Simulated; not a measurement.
# PaNa3F8, PBE: a self-consistent calculation at fixed positions

Program: an electronic-structure code (development build), plane waves with its own PAW datasets. The cell is strained, with displaced atoms. It was generated, and needn't be a real material.

## Input

Lengths are in Å, energies in eV and positions fractional. Keys for the starting density, mixing and convergence are left out.

```yaml
crystal:
  lattice:
    - [-0.01623, 5.377461, -0.017494]
    - [5.442357, -0.01623, -0.004164]
    - [2.717214, 2.698054, -5.412536]
  atoms:
    - { symbol: Pa, position: [0.004502, 0.994942, 0.012974] }
    - { symbol: Na, position: [0.244847, 0.743961, 0.499825] }
    - { symbol: Na, position: [0.761431, 0.261064, 0.499857] }
    - { symbol: Na, position: [0.502121, 0.490374, 0.988089] }
    - { symbol: F, position: [0.359111, 0.346744, 0.762653] }
    - { symbol: F, position: [0.363405, 0.865682, 0.797484] }
    - { symbol: F, position: [0.907216, 0.897921, 0.748737] }
    - { symbol: F, position: [0.896232, 0.35102, 0.768571] }
    - { symbol: F, position: [0.674001, 0.136224, 0.21989] }
    - { symbol: F, position: [0.662301, 0.655464, 0.245399] }
    - { symbol: F, position: [0.116723, 0.662285, 0.23628] }
    - { symbol: F, position: [0.10688, 0.106431, 0.232625] }
kpoints:
  mp_grid: { grid: [4, 4, 4], shift: [0.0, 0.5, 0.0] }
magnetization:
  spin_polarized: false
scf:
  occupations: { method: fermi_dirac }
  lower_state_search: "off"
hamiltonian:
  pseudopotentials: { kind: paw }
  xc: pbe
basis:
  ecutwfc: 420
```

## Result

- Free energy: -24591.2256 eV per cell, -2049.2688 eV per atom (its zero depends on the PAW datasets)
- Energy extrapolated to zero smearing: -24591.2256 eV per cell
- Valence electrons: 96
- k-points at the start of the run: 32
- Spin: not polarised

Electrons near each atom are the smooth valence density's integral over a sphere (radii in Å: Pa 1.40, Na 1.40, F 0.96). The spheres may overlap, only waves up to 11 Å⁻¹ are summed, and the values aren't ionic charges.

| Atom | Electrons |
|---|---|
| Pa 1 | 10.09 |
| Na 2 | 8.34 |
| Na 3 | 8.35 |
| Na 4 | 8.35 |
| F 5 | 6.75 |
| F 6 | 6.74 |
| F 7 | 6.72 |
| F 8 | 6.74 |
| F 9 | 6.76 |
| F 10 | 6.76 |
| F 11 | 6.78 |
| F 12 | 6.80 |

Long-wave Fourier components of the smooth valence density, as its integral over the cell times exp(-iG·r), in electrons:

| h k l | d, Å | Re | Im |
|---|---|---|---|
| 0 0 1 | 5.402 | 6.83 | -0.17 |
| 0 1 1 | 4.863 | 6.90 | -2.22 |
| 0 1 0 | 4.857 | 3.95 | -0.02 |
| 1 0 1 | 4.826 | 3.99 | -3.44 |
| 1 0 0 | 4.801 | 6.98 | 0.37 |
| 1 -1 0 | 3.837 | -0.12 | -0.65 |
| 1 1 1 | 3.814 | 0.36 | -1.33 |
| 1 -1 1 | 3.133 | 21.5 | -0.51 |
| 1 1 2 | 3.124 | 27.2 | -1.28 |
| 1 -1 -1 | 3.123 | 24.0 | -0.74 |
| 1 1 0 | 3.107 | 28.5 | -0.46 |
| 0 1 2 | 3.005 | -7.18 | -2.81 |
| 1 0 2 | 3.001 | -3.78 | -4.92 |
| 0 1 -1 | 3.001 | -3.55 | 0.67 |

This state isn't known to be the ground state.
